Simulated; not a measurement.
# KAg2PS4, PBE with spin-orbit coupling: a self-consistent calculation at fixed positions

Program: an electronic-structure code (development build), plane waves with its own PAW datasets. The cell is a known structure type with other elements put in, at an estimated volume, with no exact symmetry. It was generated, and needn't be a real material.

## Input

Lengths are in Å, energies in eV and positions fractional. Keys for the starting density, mixing and convergence are left out.

```yaml
crystal:
  lattice:
    - [-3.02951836, 2.95464323, 3.8455275]
    - [3.13124992, -3.3580149, 4.25651449]
    - [3.14531719, 3.47381372, -4.17373822]
  atoms:
    - { symbol: K, position: [0.511172, 0.498685, 0.022879] }
    - { symbol: Ag, position: [0.732355, 0.26035, 0.496726] }
    - { symbol: Ag, position: [0.239366, 0.762322, 0.504858] }
    - { symbol: P, position: [0.023164, 0.029171, 0.015643] }
    - { symbol: S, position: [0.310824, 0.307782, 0.352274] }
    - { symbol: S, position: [0.678333, 0.040326, 0.025811] }
    - { symbol: S, position: [0.951381, 0.945906, 0.625704] }
    - { symbol: S, position: [0.030119, 0.676522, 0.97841] }
kpoints:
  mp_grid: { grid: [4, 4, 4], shift: [0.0, 0.0, 0.0] }
magnetization:
  noncollinear: true
  spin_orbit: true
scf:
  occupations: { method: fermi_dirac, width: 0.1448 }
hamiltonian:
  pseudopotentials: { kind: paw_fr }
  xc: pbe
basis:
  ecutwfc: 420
```

## Result

- Free energy: -21089.1456 eV per cell, -2636.1432 eV per atom (its zero depends on the PAW datasets)
- Energy extrapolated to zero smearing: -21089.1448 eV per cell
- Valence electrons: 76
- k-points at the start of the run: 36
- Spin: spinor wavefunctions, with every site's spin moment under 0.01 μB

Electrons near each atom are the smooth valence density's integral over a sphere (radii in Å: K 1.40, Ag 1.40, P 1.39, S 1.32). The spheres may overlap, only waves up to 11 Å⁻¹ are summed, and the values aren't ionic charges.

| Atom | Electrons |
|---|---|
| K 1 | 7.88 |
| Ag 2 | 18.25 |
| Ag 3 | 18.14 |
| P 4 | 6.15 |
| S 5 | 5.99 |
| S 6 | 5.63 |
| S 7 | 5.61 |
| S 8 | 5.51 |

Long-wave Fourier components of the smooth valence density, as the integral over the cell of the density times exp(-iG·r), in electrons:

| h k l | d, Å | Re | Im |
|---|---|---|---|
| 0 1 -1 | 5.282 | 2.60 | -0.35 |
| 0 1 0 | 5.022 | 1.48 | -0.42 |
| 1 0 -1 | 4.885 | 0.09 | -1.26 |
| 1 0 0 | 4.784 | 0.59 | 0.35 |
| 0 0 1 | 4.568 | -18.8 | -1.61 |
| 1 -1 0 | 4.396 | -18.0 | -5.69 |
| 1 1 -1 | 4.034 | -23.7 | -0.91 |
| 1 -1 1 | 3.200 | 26.5 | 2.57 |
| 1 -1 -1 | 3.136 | 24.9 | 5.15 |
| 0 2 -1 | 3.115 | 32.6 | -11.8 |
| 1 1 -2 | 3.104 | 32.0 | 10.6 |
| 1 1 0 | 2.949 | 30.3 | 7.80 |
| 2 0 -1 | 2.848 | 30.3 | -3.84 |
| 0 1 -2 | 2.796 | -4.99 | 4.91 |

This state isn't known to be the ground state.
